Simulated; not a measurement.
# Ga6Nd2, r2SCAN +U: a self-consistent calculation at fixed positions

Program: an electronic-structure code (development build), plane waves with its own PAW datasets. The cell matches entry 1522433 of the Crystallography Open Database, at 0.995 times its volume per atom.

## Input

Lengths are in Å, energies in eV and positions fractional. Keys for the starting density, mixing and convergence are left out.

```yaml
crystal:
  lattice:
    - [9.33639962, 0.0, 0.0]
    - [0.0, 4.66819981, 0.0]
    - [0.0, 0.0, 4.66819981]
  atoms:
    - { symbol: Ga, position: [0.0, 0.5, 0.5], spin: 0.0 }
    - { symbol: Ga, position: [0.5, 0.5, 0.5], spin: 0.0 }
    - { symbol: Ga, position: [0.25, 0.0, 0.5], spin: 0.0 }
    - { symbol: Ga, position: [0.75, 0.0, 0.5], spin: 0.0 }
    - { symbol: Ga, position: [0.25, 0.5, 0.0], spin: 0.0 }
    - { symbol: Ga, position: [0.75, 0.5, 0.0], spin: 0.0 }
    - { symbol: Nd, position: [0.0, 0.0, 0.0], spin: 3.0 }
    - { symbol: Nd, position: [0.5, 0.0, 0.0], spin: -3.0 }
kpoints:
  mp_grid: { grid: [2, 4, 4], shift: [0.5, 0.5, 0.5] }
magnetization:
  spin_polarized: true
scf:
  occupations: { method: fermi_dirac }
hamiltonian:
  pseudopotentials: { kind: paw }
  xc: r2scan
  hubbard:
    projectors: all-electron-ortho-atomic
    sites: [{ species: Nd, l: f, u_eff: 5.43 }]
basis:
  ecutwfc: 500
```

## Result

- Free energy: -37433.8776 eV per cell, -4679.2347 eV per atom (its zero depends on the PAW datasets)
- Energy extrapolated to zero smearing: -37433.7694 eV per cell
- Valence electrons: 106
- k-points at the start of the run: 16 (the crystal's symmetry wasn't imposed)
- Spin: collinear
- Total spin moment of the cell: about 0.0 μB

Electrons near each atom are the smooth valence density's integral over a sphere (radii in Å: Ga 1.40, Nd 1.40). The spheres may overlap, only waves up to 11 Å⁻¹ are summed, and the values aren't ionic charges. The spin moments are the program's own, from other spheres that don't overlap.

| Atom | Electrons | Spin moment, μB |
|---|---|---|
| Ga 1 | 11.67 | 0.02 |
| Ga 2 | 11.67 | -0.02 |
| Ga 3 | 11.67 | 0.00 |
| Ga 4 | 11.67 | 0.00 |
| Ga 5 | 11.67 | 0.00 |
| Ga 6 | 11.67 | 0.00 |
| Nd 7 | 11.28 | 3.11 |
| Nd 8 | 11.28 | -3.11 |

Long-wave Fourier components of the smooth valence density, as its integral over the cell times exp(-iG·r), in electrons:

| h k l | d, Å | Re | Im |
|---|---|---|---|
| 0 0 1 | 4.668 | -2.34 | 0.00 |
| 0 1 0 | 4.668 | -2.34 | 0.00 |
| 2 0 0 | 4.668 | -2.35 | 0.00 |
| 0 1 1 | 3.301 | -4.80 | 0.00 |
| 0 1 -1 | 3.301 | -4.80 | 0.00 |
| 2 0 1 | 3.301 | -4.80 | 0.00 |
| 2 0 -1 | 3.301 | -4.80 | 0.00 |
| 2 1 0 | 3.301 | -4.80 | 0.00 |
| 2 -1 0 | 3.301 | -4.80 | 0.00 |
| 2 1 1 | 2.695 | 62.0 | 0.00 |
| 2 1 -1 | 2.695 | 62.0 | 0.00 |
| 2 -1 1 | 2.695 | 62.0 | 0.00 |
| 2 -1 -1 | 2.695 | 62.0 | 0.00 |
| 0 0 2 | 2.334 | 55.2 | 0.00 |

This state isn't known to be the ground state. An open f shell has many self-consistent states, and a run often ends in a higher one.
